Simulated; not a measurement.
# C2Cs2S, PBE: a self-consistent calculation at fixed positions

Program: an electronic-structure code (development build), plane waves with its own PAW datasets. The cell is a known structure type with other elements put in, then strained and with its atoms displaced. It was generated, and needn't be a real material.

## Input

Lengths are in Å, energies in eV and positions fractional. Keys for the starting density, mixing and convergence are left out.

```yaml
crystal:
  lattice:
    - [5.77041, -0.05802, -0.033722]
    - [-2.935452, 5.001883, -0.051862]
    - [-0.031322, -0.073707, 5.275396]
  atoms:
    - { symbol: C, position: [0.985688, 0.992744, 0.372955] }
    - { symbol: C, position: [0.988003, 0.988509, 0.623366] }
    - { symbol: Cs, position: [0.32709, 0.675358, 0.281982] }
    - { symbol: Cs, position: [0.658148, 0.324008, 0.760639] }
    - { symbol: S, position: [0.974746, 0.999454, 0.003958] }
kpoints:
  mp_grid: { grid: [4, 4, 4], shift: [0.5, 0.5, 0.0] }
magnetization:
  spin_polarized: false
scf:
  occupations: { method: fermi_dirac, width: 0.0464 }
  lower_state_search: "off"
hamiltonian:
  pseudopotentials: { kind: paw }
  xc: pbe
basis:
  ecutwfc: 420
```

## Result

- Free energy: -12744.3896 eV per cell, -2548.8779 eV per atom (its zero depends on the PAW datasets)
- Energy extrapolated to zero smearing: -12744.3896 eV per cell
- Valence electrons: 32
- k-points at the start of the run: 32
- Spin: not polarised

Electrons near each atom are the smooth valence density's integral over a sphere (radii in Å: C 1.06, Cs 1.40, S 1.32). The spheres may overlap, only waves up to 11 Å⁻¹ are summed, and the values aren't ionic charges.

| Atom | Electrons |
|---|---|
| C 1 | 4.12 |
| C 2 | 4.09 |
| Cs 3 | 6.69 |
| Cs 4 | 6.69 |
| S 5 | 5.45 |

Long-wave Fourier components of the smooth valence density, as its integral over the cell times exp(-iG·r), in electrons:

| h k l | d, Å | Re | Im |
|---|---|---|---|
| 0 0 1 | 5.274 | -0.91 | -0.04 |
| 1 -1 0 | 5.035 | 5.11 | 0.59 |
| 0 1 0 | 4.971 | 6.20 | 0.41 |
| 1 0 0 | 4.946 | 5.49 | 1.01 |
| 0 1 -1 | 3.669 | -7.67 | -1.09 |
| 1 0 -1 | 3.652 | 6.84 | 1.70 |
| 1 -1 1 | 3.648 | 6.89 | -0.32 |
| 1 -1 -1 | 3.635 | -7.25 | -0.63 |
| 0 1 1 | 3.568 | 6.87 | -1.32 |
| 1 0 1 | 3.565 | -7.22 | 0.68 |
| 1 -2 0 | 2.899 | 12.2 | 0.42 |
| 2 -1 0 | 2.885 | 12.0 | 1.67 |
| 1 1 0 | 2.849 | 11.8 | 1.23 |
| 0 0 2 | 2.637 | -1.75 | 1.02 |

This state isn't known to be the ground state.
